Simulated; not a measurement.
# Mn2As2, PBE +U: a self-consistent calculation at fixed positions

Program: an electronic-structure code (development build), plane waves with its own PAW datasets. The cell is a known structure type with other elements put in, at an estimated volume. It was generated, and needn't be a real material.

## Input

Lengths are in Å, energies in eV and positions fractional. Keys for the starting density, mixing and convergence are left out.

```yaml
crystal:
  lattice:
    - [5.17891971, 2.58945985, 2.58945985]
    - [2.58945985, 5.17891971, 2.58945985]
    - [2.58945985, 2.58945985, 5.17891971]
  atoms:
    - { symbol: Mn, position: [0.0, 0.0, 0.0], spin: 4.0 }
    - { symbol: Mn, position: [0.5, 0.5, 0.5], spin: 4.0 }
    - { symbol: As, position: [0.25, 0.25, 0.25] }
    - { symbol: As, position: [0.75, 0.75, 0.75] }
kpoints:
  mp_grid: { grid: [6, 6, 6], shift: [0.0, 0.0, 0.0] }
magnetization:
  spin_polarized: true
scf:
  occupations: { method: fermi_dirac }
hamiltonian:
  pseudopotentials: { kind: paw }
  xc: pbe
  hubbard:
    projectors: all-electron-ortho-atomic
    sites: [{ species: Mn, l: d, u_eff: 5.39 }]
basis:
  ecutwfc: 420
```

## Result

- Free energy: -17506.4757 eV per cell, -4376.6189 eV per atom (its zero depends on the PAW datasets)
- Energy extrapolated to zero smearing: -17506.4570 eV per cell
- Valence electrons: 60
- k-points at the start of the run: 32
- Spin: collinear
- Total spin moment of the cell: about 8.1 μB

Electrons near each atom are the smooth valence density's integral over a sphere (radii in Å: Mn 1.40, As 1.40). The spheres may overlap, only waves up to 11 Å⁻¹ are summed, and the values aren't ionic charges. The spin moments are the program's own, from other spheres that don't overlap.

| Atom | Electrons | Spin moment, μB |
|---|---|---|
| Mn 1 | 14.19 | 4.22 |
| Mn 2 | 14.19 | 4.22 |
| As 3 | 14.27 | -0.29 |
| As 4 | 14.27 | -0.29 |

Long-wave Fourier components of the smooth valence density, as its integral over the cell times exp(-iG·r), in electrons:

| h k l | d, Å | Re | Im |
|---|---|---|---|
| 0 1 1 | 2.990 | 0.42 | 0.00 |
| 1 0 1 | 2.990 | 0.42 | 0.00 |
| 1 1 0 | 2.990 | 0.42 | 0.00 |
| 2 2 2 | 2.990 | 0.43 | 0.00 |
| 1 1 2 | 2.590 | 36.8 | 0.00 |
| 1 2 1 | 2.590 | 36.8 | 0.00 |
| 2 1 1 | 2.590 | 36.8 | 0.00 |
| 0 1 -1 | 1.831 | 26.7 | 0.00 |
| 1 0 -1 | 1.831 | 26.7 | 0.00 |
| 1 -1 0 | 1.831 | 26.7 | 0.00 |
| 2 3 3 | 1.831 | 26.7 | 0.00 |
| 3 3 2 | 1.831 | 26.7 | 0.00 |
| 3 2 3 | 1.831 | 26.7 | 0.00 |
| 0 0 2 | 1.562 | 0.54 | 0.00 |

This state isn't known to be the ground state.
